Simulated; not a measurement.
# Gd4Sc4, r2SCAN: a self-consistent calculation at fixed positions

Program: an electronic-structure code (development build), plane waves with its own PAW datasets. The cell is a slab in vacuum. It was generated, and needn't be a real material.

## Input

Lengths are in Å, energies in eV and positions fractional. Keys for the starting density, mixing and convergence are left out.

```yaml
crystal:
  lattice:
    - [8.108672, 0.0, 0.0]
    - [0.101468, -5.762701, 0.0]
    - [0.0, 0.0, 19.10681956]
  atoms:
    - { symbol: Gd, position: [0.198225, 0.381991, 0.54292086] }
    - { symbol: Gd, position: [0.322497, 0.869759, 0.44543869] }
    - { symbol: Gd, position: [0.685896, 0.110895, 0.54826974] }
    - { symbol: Gd, position: [0.827348, 0.586365, 0.44639664] }
    - { symbol: Sc, position: [0.542407, 0.623202, 0.55513266] }
    - { symbol: Sc, position: [0.965917, 0.135413, 0.44486734] }
    - { symbol: Sc, position: [0.040921, 0.851377, 0.55248932] }
    - { symbol: Sc, position: [0.470427, 0.377441, 0.44510027] }
kpoints:
  mp_grid: { grid: [3, 3, 1], shift: [0.0, 0.5, 0.0] }
magnetization:
  spin_polarized: false
scf:
  occupations: { method: fermi_dirac }
hamiltonian:
  pseudopotentials: { kind: paw }
  xc: r2scan
efield:
  axis: 3
  dipole_correction: true
  amplitude: 0.209
basis:
  ecutwfc: 500
```

## Result

- Free energy: -45905.7894 eV per cell, -5738.2237 eV per atom (its zero depends on the PAW datasets)
- Energy extrapolated to zero smearing: -45905.5327 eV per cell
- Valence electrons: 116
- k-points at the start of the run: 5
- Spin: not polarised

Electrons near each atom are the smooth valence density's integral over a sphere (radii in Å: Gd 1.40, Sc 1.40). The spheres may overlap, only waves up to 11 Å⁻¹ are summed, and the values aren't ionic charges.

| Atom | Electrons |
|---|---|
| Gd 1 | 15.97 |
| Gd 2 | 15.92 |
| Gd 3 | 15.93 |
| Gd 4 | 15.94 |
| Sc 5 | 9.63 |
| Sc 6 | 9.64 |
| Sc 7 | 9.59 |
| Sc 8 | 9.68 |

Long-wave Fourier components of the smooth valence density, as its integral over the cell times exp(-iG·r), in electrons:

| h k l | d, Å | Re | Im |
|---|---|---|---|
| 0 0 1 | 19.107 | -108 | -2.05 |
| 0 0 2 | 9.553 | 86.7 | 3.27 |
| 1 0 0 | 8.107 | -0.77 | -0.32 |
| 1 0 1 | 7.463 | 0.15 | -0.31 |
| 1 0 -1 | 7.463 | 1.10 | 1.18 |
| 0 0 3 | 6.369 | -57.2 | -3.25 |
| 1 0 2 | 6.181 | 0.56 | 0.58 |
| 1 0 -2 | 6.181 | -1.01 | -2.05 |
| 0 1 0 | 5.763 | -3.88 | -0.62 |
| 0 1 1 | 5.517 | 6.36 | 1.83 |
| 0 1 -1 | 5.517 | 1.03 | -0.14 |
| 1 0 3 | 5.008 | -1.10 | -0.47 |
| 1 0 -3 | 5.008 | 0.50 | 2.73 |
| 0 1 2 | 4.934 | -8.36 | -3.24 |

This state isn't known to be the ground state.
